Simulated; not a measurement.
# Co4Ga4Cl4, a composed functional +U: a self-consistent calculation at fixed positions

Program: an electronic-structure code (development build), plane waves with its own PAW datasets. The cell is a known structure type with other elements put in, at an estimated volume. It was generated, and needn't be a real material.

## Input

Lengths are in Å, energies in eV and positions fractional. Keys for the starting density, mixing and convergence are left out.

```yaml
crystal:
  lattice:
    - [7.013175, 0.0, 0.0]
    - [0.0, 4.375063, 0.0]
    - [0.0, 0.0, 7.020215]
  atoms:
    - { symbol: Co, position: [0.803, 0.25, 0.608] }
    - { symbol: Co, position: [0.697, 0.75, 0.108] }
    - { symbol: Co, position: [0.303, 0.25, 0.892] }
    - { symbol: Co, position: [0.197, 0.75, 0.392] }
    - { symbol: Ga, position: [0.169, 0.25, 0.576] }
    - { symbol: Ga, position: [0.331, 0.75, 0.076] }
    - { symbol: Ga, position: [0.669, 0.25, 0.924] }
    - { symbol: Ga, position: [0.831, 0.75, 0.424] }
    - { symbol: Cl, position: [0.014, 0.25, 0.183] }
    - { symbol: Cl, position: [0.486, 0.75, 0.683] }
    - { symbol: Cl, position: [0.514, 0.25, 0.317] }
    - { symbol: Cl, position: [0.986, 0.75, 0.817] }
kpoints:
  mp_grid: { grid: [3, 4, 3], shift: [0.5, 0.5, 0.0] }
magnetization:
  spin_polarized: false
scf:
  occupations: { method: cold, width: 0.2866 }
  lower_state_search: "off"
hamiltonian:
  pseudopotentials: { kind: paw }
  xc: { exchange: r2scan, correlation: pbesol }
  hubbard:
    projectors: all-electron-ortho-atomic
    sites: [{ species: Co, l: d, u_eff: 4.51 }]
basis:
  ecutwfc: 500
```

## Result

- Free energy: -40053.5285 eV per cell, -3337.7940 eV per atom (its zero depends on the PAW datasets)
- Energy extrapolated to zero smearing: -40053.5386 eV per cell
- Valence electrons: 148
- k-points at the start of the run: 8
- Spin: not polarised

Electrons near each atom are the smooth valence density's integral over a sphere (radii in Å: Co 1.39, Ga 1.40, Cl 1.28). The spheres may overlap, only waves up to 11 Å⁻¹ are summed, and the values aren't ionic charges.

| Atom | Electrons |
|---|---|
| Co 1 | 16.30 |
| Co 2 | 16.30 |
| Co 3 | 16.30 |
| Co 4 | 16.30 |
| Ga 5 | 11.95 |
| Ga 6 | 11.95 |
| Ga 7 | 11.95 |
| Ga 8 | 11.95 |
| Cl 9 | 6.22 |
| Cl 10 | 6.22 |
| Cl 11 | 6.22 |
| Cl 12 | 6.22 |

Eigenvalues of the Hubbard occupation matrices (for one spin):

- Co 1 3d: 0.09 0.91 0.93 0.97 0.99
- Co 2 3d: 0.09 0.91 0.93 0.97 0.99
- Co 3 3d: 0.09 0.91 0.93 0.97 0.99
- Co 4 3d: 0.09 0.91 0.93 0.97 0.99

Long-wave Fourier components of the smooth valence density, as its integral over the cell times exp(-iG·r), in electrons:

| h k l | d, Å | Re | Im |
|---|---|---|---|
| 1 0 1 | 4.962 | -25.7 | 0.00 |
| 1 0 -1 | 4.962 | -25.7 | 0.00 |
| 0 1 1 | 3.713 | 36.5 | 0.00 |
| 0 1 -1 | 3.713 | -36.5 | 0.00 |
| 0 0 2 | 3.510 | 22.7 | 0.00 |
| 2 0 0 | 3.507 | -46.4 | 0.00 |
| 1 1 1 | 3.281 | -9.75 | 0.00 |
| 1 1 -1 | 3.281 | -9.75 | 0.00 |
| 1 -1 1 | 3.281 | 9.75 | 0.00 |
| 1 -1 -1 | 3.281 | 9.75 | 0.00 |
| 1 0 2 | 3.139 | 20.2 | 0.00 |
| 1 0 -2 | 3.139 | -20.2 | 0.00 |
| 2 0 1 | 3.137 | -7.70 | 0.00 |
| 2 0 -1 | 3.137 | 7.70 | 0.00 |

This state isn't known to be the ground state.
